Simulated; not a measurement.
# As2Ti4S8, a composed functional: a self-consistent calculation at fixed positions

Program: an electronic-structure code (development build), plane waves with its own PAW datasets. The cell is a slab in vacuum. It was generated, and needn't be a real material.

## Input

Lengths are in Å, energies in eV and positions fractional. Keys for the starting density, mixing and convergence are left out.

```yaml
crystal:
  lattice:
    - [6.15812, 0.0, 0.0]
    - [-3.318697, 6.710362, 0.0]
    - [0.0, 0.0, 16.666973]
  atoms:
    - { symbol: As, position: [0.966546, 0.050872, 0.103913] }
    - { symbol: As, position: [0.033013, 0.191367, 0.329011] }
    - { symbol: Ti, position: [0.753832, 0.593672, 0.149439] }
    - { symbol: Ti, position: [0.797396, 0.779058, 0.349428] }
    - { symbol: Ti, position: [0.210144, 0.508728, 0.045601] }
    - { symbol: Ti, position: [0.269173, 0.700527, 0.258076] }
    - { symbol: S, position: [0.985557, 0.419535, 0.170703] }
    - { symbol: S, position: [0.991234, 0.48361, 0.394229] }
    - { symbol: S, position: [0.040754, 0.76356, 0.016762] }
    - { symbol: S, position: [0.081207, 0.893122, 0.225538] }
    - { symbol: S, position: [0.48377, 0.300004, 0.077894] }
    - { symbol: S, position: [0.493145, 0.450056, 0.279049] }
    - { symbol: S, position: [0.572746, 0.841738, 0.125203] }
    - { symbol: S, position: [0.61936, 0.958982, 0.338613] }
kpoints:
  mp_grid: { grid: [3, 3, 1], shift: [0.0, 0.5, 0.0] }
magnetization:
  spin_polarized: false
scf:
  occupations: { method: fermi_dirac }
  lower_state_search: "off"
hamiltonian:
  pseudopotentials: { kind: paw }
  xc:
    exchange: { pbe: { weight: 1.0, kappa: 0.801, mu: 0.166 } }
    correlation: pbe
basis:
  ecutwfc: 420
```

## Result

- Free energy: -26727.8022 eV per cell, -1909.1287 eV per atom (its zero depends on the PAW datasets)
- Energy extrapolated to zero smearing: -26727.5795 eV per cell
- Valence electrons: 126
- k-points at the start of the run: 5
- Spin: not polarised

Electrons near each atom are the smooth valence density's integral over a sphere (radii in Å: As 1.40, Ti 1.40, S 1.32). The spheres may overlap, only waves up to 11 Å⁻¹ are summed, and the values aren't ionic charges.

| Atom | Electrons |
|---|---|
| As 1 | 13.77 |
| As 2 | 13.77 |
| Ti 3 | 10.84 |
| Ti 4 | 10.93 |
| Ti 5 | 10.50 |
| Ti 6 | 10.75 |
| S 7 | 5.36 |
| S 8 | 5.07 |
| S 9 | 5.11 |
| S 10 | 5.39 |
| S 11 | 5.15 |
| S 12 | 5.18 |
| S 13 | 5.31 |
| S 14 | 5.52 |

Long-wave Fourier components of the smooth valence density, as its integral over the cell times exp(-iG·r), in electrons:

| h k l | d, Å | Re | Im |
|---|---|---|---|
| 0 0 1 | 16.667 | 25.5 | -88.7 |
| 0 0 2 | 8.334 | -18.5 | -11.9 |
| 0 1 0 | 6.710 | -6.70 | 14.2 |
| 0 1 1 | 6.225 | 4.48 | 5.39 |
| 0 1 -1 | 6.225 | -16.9 | 1.20 |
| 1 -1 0 | 5.671 | 16.7 | 17.5 |
| 0 0 3 | 5.556 | 20.1 | -20.5 |
| 1 0 0 | 5.520 | 30.7 | 1.80 |
| 1 -1 1 | 5.369 | 16.6 | -15.8 |
| 1 -1 -1 | 5.369 | -9.52 | 10.4 |
| 1 0 1 | 5.240 | 8.20 | -26.2 |
| 1 0 -1 | 5.240 | -0.22 | 12.7 |
| 0 1 2 | 5.227 | -1.54 | -1.33 |
| 0 1 -2 | 5.227 | -4.78 | -12.5 |

This state isn't known to be the ground state.
